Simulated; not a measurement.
# AuSn3, PBE: a self-consistent calculation at fixed positions

Program: an electronic-structure code (development build), plane waves with its own PAW datasets. The system is an isolated atom, molecule or cluster in a periodic box.

## Input

Lengths are in Å, energies in eV and positions fractional. Keys for the starting density, mixing and convergence are left out.

```yaml
crystal:
  lattice:
    - [14.941328, 0.0, 0.0]
    - [0.0, 16.272323, 0.0]
    - [0.0, 0.0, 14.977853]
  atoms:
    - { symbol: Au, position: [0.595720336, 0.366247846, 0.504814596] }
    - { symbol: Sn, position: [0.530907255, 0.52281731, 0.397901035] }
    - { symbol: Sn, position: [0.398873713, 0.633752154, 0.432802284] }
    - { symbol: Sn, position: [0.601126287, 0.535568838, 0.602098965] }
kpoints:
  mp_grid: { grid: [1, 1, 1], shift: [0.0, 0.0, 0.0] }
magnetization:
  spin_polarized: false
scf:
  occupations: { method: cold, width: 0.0309 }
  lower_state_search: "off"
hamiltonian:
  pseudopotentials: { kind: paw }
  xc: pbe
total_charge: 1
basis:
  ecutwfc: 420
```

## Result

- Free energy: -31211.5805 eV per cell, -7802.8951 eV per atom (its zero depends on the PAW datasets)
- Energy extrapolated to zero smearing: -31211.5805 eV per cell
- Valence electrons: 60
- k-points at the start of the run: 1
- Spin: not polarised

Electrons near each atom are the smooth valence density's integral over a sphere (radii in Å: Au 1.40, Sn 1.40). The spheres may overlap, only waves up to 11 Å⁻¹ are summed, and the values aren't ionic charges.

| Atom | Electrons |
|---|---|
| Au 1 | 17.57 |
| Sn 2 | 12.07 |
| Sn 3 | 11.99 |
| Sn 4 | 11.88 |

Long-wave Fourier components of the smooth valence density, as its integral over the cell times exp(-iG·r), in electrons:

| h k l | d, Å | Re | Im |
|---|---|---|---|
| 0 1 0 | 16.272 | -47.8 | 1.00 |
| 0 0 1 | 14.978 | -52.1 | -5.04 |
| 1 0 0 | 14.941 | -49.9 | 13.1 |
| 0 1 1 | 11.020 | 44.6 | 4.30 |
| 0 1 -1 | 11.020 | 36.9 | -2.58 |
| 1 1 0 | 11.006 | 51.4 | -12.6 |
| 1 -1 0 | 11.006 | 28.8 | -11.0 |
| 1 0 1 | 10.578 | 36.7 | -6.13 |
| 1 0 -1 | 10.578 | 49.8 | -16.7 |
| 1 1 1 | 8.869 | -43.1 | 2.49 |
| 1 1 -1 | 8.869 | -47.0 | 16.2 |
| 1 -1 1 | 8.869 | -14.9 | 9.54 |
| 1 -1 -1 | 8.869 | -31.6 | 11.9 |
| 0 2 0 | 8.136 | 20.3 | -3.82 |

This state isn't known to be the ground state.
